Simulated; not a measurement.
# Au2ZnIn, r2SCAN: a self-consistent calculation at fixed positions

Program: an electronic-structure code (development build), plane waves with its own PAW datasets. The cell is a known structure type with other elements put in, at an estimated volume, with no exact symmetry. It was generated, and needn't be a real material.

## Input

Lengths are in Å, energies in eV and positions fractional. Keys for the starting density, mixing and convergence are left out.

```yaml
crystal:
  lattice:
    - [0.00343414, 3.39481657, 3.42405994]
    - [3.41545024, 0.00604477, 3.42144931]
    - [3.40865348, 3.38540918, 0.01284153]
  atoms:
    - { symbol: Au, position: [0.173467, 0.304345, 0.178712] }
    - { symbol: Au, position: [0.83489, 0.812523, 0.699393] }
    - { symbol: Zn, position: [0.418926, 0.522013, 0.618208] }
    - { symbol: In, position: [0.875206, 0.037331, 0.05989] }
kpoints:
  mp_grid: { grid: [5, 5, 5], shift: [0.5, 0.0, 0.0] }
magnetization:
  spin_polarized: false
scf:
  occupations: { method: fermi_dirac }
  lower_state_search: "off"
hamiltonian:
  pseudopotentials: { kind: paw }
  xc: r2scan
basis:
  ecutwfc: 500
```

## Result

- Free energy: -35263.6905 eV per cell, -8815.9226 eV per atom (its zero depends on the PAW datasets)
- Energy extrapolated to zero smearing: -35263.6685 eV per cell
- Valence electrons: 63
- k-points at the start of the run: 63
- Spin: not polarised

Electrons near each atom are the smooth valence density's integral over a sphere (radii in Å: Au 1.40, Zn 1.40, In 1.40). The spheres may overlap, only waves up to 11 Å⁻¹ are summed, and the values aren't ionic charges.

| Atom | Electrons |
|---|---|
| Au 1 | 18.03 |
| Au 2 | 18.03 |
| Zn 3 | 11.56 |
| In 4 | 11.56 |

Long-wave Fourier components of the smooth valence density, as its integral over the cell times exp(-iG·r), in electrons:

| h k l | d, Å | Re | Im |
|---|---|---|---|
| 1 1 1 | 3.940 | -15.8 | 5.23 |
| 1 0 0 | 3.934 | 12.0 | 1.43 |
| 0 1 0 | 3.930 | 0.16 | -1.09 |
| 0 0 1 | 3.920 | 3.25 | 3.77 |
| 1 1 0 | 3.416 | -5.18 | 16.3 |
| 0 1 1 | 3.410 | -13.3 | -12.2 |
| 1 0 1 | 3.387 | -4.04 | -6.38 |
| 1 2 1 | 2.417 | 26.5 | -9.54 |
| 2 1 1 | 2.411 | 19.0 | 5.63 |
| 1 0 -1 | 2.410 | 20.0 | 5.79 |
| 1 -1 0 | 2.404 | 24.4 | 15.0 |
| 1 1 2 | 2.402 | 22.5 | -2.50 |
| 0 1 -1 | 2.400 | 25.4 | -7.55 |
| 2 2 1 | 2.062 | 9.43 | -2.05 |

This state isn't known to be the ground state.
